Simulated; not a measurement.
# Mg4Li4N4, a composed functional: a self-consistent calculation at fixed positions

Program: an electronic-structure code (development build), plane waves with its own PAW datasets. The cell is strained, with displaced atoms. It was generated, and needn't be a real material.

## Input

Lengths are in Å, energies in eV and positions fractional. Keys for the starting density, mixing and convergence are left out.

```yaml
crystal:
  lattice:
    - [7.180068, 0.055278, 0.047237]
    - [0.02708, 3.544942, 0.023067]
    - [0.033087, 0.032982, 5.019835]
  atoms:
    - { symbol: Mg, position: [0.141191, 0.242912, 0.020533] }
    - { symbol: Mg, position: [0.348299, 0.773468, 0.544035] }
    - { symbol: Mg, position: [0.653379, 0.258757, 0.48462] }
    - { symbol: Mg, position: [0.848899, 0.767795, 0.001519] }
    - { symbol: Li, position: [0.103169, 0.26839, 0.54137] }
    - { symbol: Li, position: [0.418378, 0.770767, 0.021356] }
    - { symbol: Li, position: [0.603715, 0.272501, 0.979675] }
    - { symbol: Li, position: [0.9092, 0.745607, 0.45235] }
    - { symbol: "N", position: [0.369671, 0.274427, 0.263398] }
    - { symbol: "N", position: [0.124809, 0.769148, 0.755234] }
    - { symbol: "N", position: [0.882655, 0.261861, 0.205078] }
    - { symbol: "N", position: [0.644857, 0.706357, 0.728242] }
kpoints:
  mp_grid: { grid: [3, 5, 4], shift: [0.5, 0.5, 0.5] }
magnetization:
  spin_polarized: false
scf:
  occupations: { method: fermi_dirac, width: 0.1309 }
  lower_state_search: "off"
hamiltonian:
  pseudopotentials: { kind: paw }
  xc: { exchange: rpbe, correlation: pbe }
basis:
  ecutwfc: 420
```

## Result

- Free energy: -10076.3837 eV per cell, -839.6986 eV per atom (its zero depends on the PAW datasets)
- Energy extrapolated to zero smearing: -10076.3837 eV per cell
- Valence electrons: 72
- k-points at the start of the run: 30
- Spin: not polarised

Electrons near each atom are the smooth valence density's integral over a sphere (radii in Å: Mg 1.40, Li 1.40, N 1.02). The spheres may overlap, only waves up to 11 Å⁻¹ are summed, and the values aren't ionic charges.

| Atom | Electrons |
|---|---|
| Mg 1 | 9.58 |
| Mg 2 | 9.57 |
| Mg 3 | 9.46 |
| Mg 4 | 9.70 |
| Li 5 | 3.38 |
| Li 6 | 3.23 |
| Li 7 | 3.39 |
| Li 8 | 3.30 |
| N 9 | 4.80 |
| N 10 | 4.88 |
| N 11 | 4.91 |
| N 12 | 4.86 |

Long-wave Fourier components of the smooth valence density, as the integral over the cell of the density times exp(-iG·r), in electrons:

| h k l | d, Å | Re | Im |
|---|---|---|---|
| 1 0 0 | 7.179 | 1.26 | 0.64 |
| 0 0 1 | 5.019 | 0.87 | 0.39 |
| 1 0 1 | 4.139 | 14.6 | -0.24 |
| 1 0 -1 | 4.089 | 11.8 | 2.28 |
| 2 0 0 | 3.590 | -7.05 | -0.44 |
| 0 1 0 | 3.544 | 0.02 | -0.21 |
| 1 1 0 | 3.197 | 1.05 | -2.19 |
| 1 -1 0 | 3.159 | 1.37 | -1.59 |
| 2 0 1 | 2.938 | 13.4 | -0.35 |
| 0 1 1 | 2.913 | -14.7 | -0.31 |
| 2 0 -1 | 2.902 | -10.4 | 2.28 |
| 0 1 -1 | 2.878 | 16.2 | -1.13 |
| 1 1 1 | 2.718 | -13.3 | 2.22 |
| 1 -1 -1 | 2.681 | 16.9 | 3.55 |

This state isn't known to be the ground state.
